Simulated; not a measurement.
# F3Y, PBE: a self-consistent calculation at fixed positions

Program: an electronic-structure code (development build), plane waves with its own PAW datasets. The cell is a known structure type with other elements put in, then strained and with its atoms displaced. It was generated, and needn't be a real material.

## Input

Lengths are in Å, energies in eV and positions fractional. Keys for the starting density, mixing and convergence are left out.

```yaml
crystal:
  lattice:
    - [4.132706, 0.044623, 0.002943]
    - [0.044623, 4.245798, -0.091632]
    - [0.002943, -0.091632, 4.160204]
  atoms:
    - { symbol: F, position: [0.488591, 0.004818, 0.986754] }
    - { symbol: F, position: [0.987783, 0.509231, 0.007713] }
    - { symbol: F, position: [0.00736, 0.981631, 0.500486] }
    - { symbol: "Y", position: [0.981785, 0.971545, 0.989377] }
kpoints:
  mp_grid: { grid: [4, 4, 4], shift: [0.5, 0.0, 0.5] }
magnetization:
  spin_polarized: false
scf:
  occupations: { method: fermi_dirac }
  lower_state_search: "off"
hamiltonian:
  pseudopotentials: { kind: paw }
  xc: pbe
basis:
  ecutwfc: 420
```

## Result

- Free energy: -6281.2608 eV per cell, -1570.3152 eV per atom (its zero depends on the PAW datasets)
- Energy extrapolated to zero smearing: -6281.2608 eV per cell
- Valence electrons: 32
- k-points at the start of the run: 32
- Spin: not polarised

Electrons near each atom are the smooth valence density's integral over a sphere (radii in Å: F 0.96, Y 1.40). The spheres may overlap, only waves up to 11 Å⁻¹ are summed, and the values aren't ionic charges.

| Atom | Electrons |
|---|---|
| F 1 | 6.80 |
| F 2 | 6.79 |
| F 3 | 6.79 |
| Y 4 | 9.45 |

Long-wave Fourier components of the smooth valence density, as its integral over the cell times exp(-iG·r), in electrons:

| h k l | d, Å | Re | Im |
|---|---|---|---|
| 0 1 0 | 4.242 | 13.3 | 2.17 |
| 0 0 1 | 4.157 | 13.2 | 0.70 |
| 1 0 0 | 4.132 | 13.2 | 0.53 |
| 0 1 -1 | 3.036 | -0.26 | -0.63 |
| 1 1 0 | 2.992 | -0.49 | 1.60 |
| 1 0 1 | 2.934 | -0.32 | 0.53 |
| 1 -1 0 | 2.929 | -0.30 | -2.51 |
| 1 0 -1 | 2.928 | -0.35 | 1.23 |
| 0 1 1 | 2.906 | -0.40 | 1.52 |
| 1 1 -1 | 2.463 | -10.5 | 0.46 |
| 1 -1 1 | 2.431 | -10.2 | -0.51 |
| 1 1 1 | 2.396 | -10.5 | 0.65 |
| 1 -1 -1 | 2.359 | -10.1 | -0.72 |
| 0 2 0 | 2.121 | 15.8 | 1.36 |

This state isn't known to be the ground state.
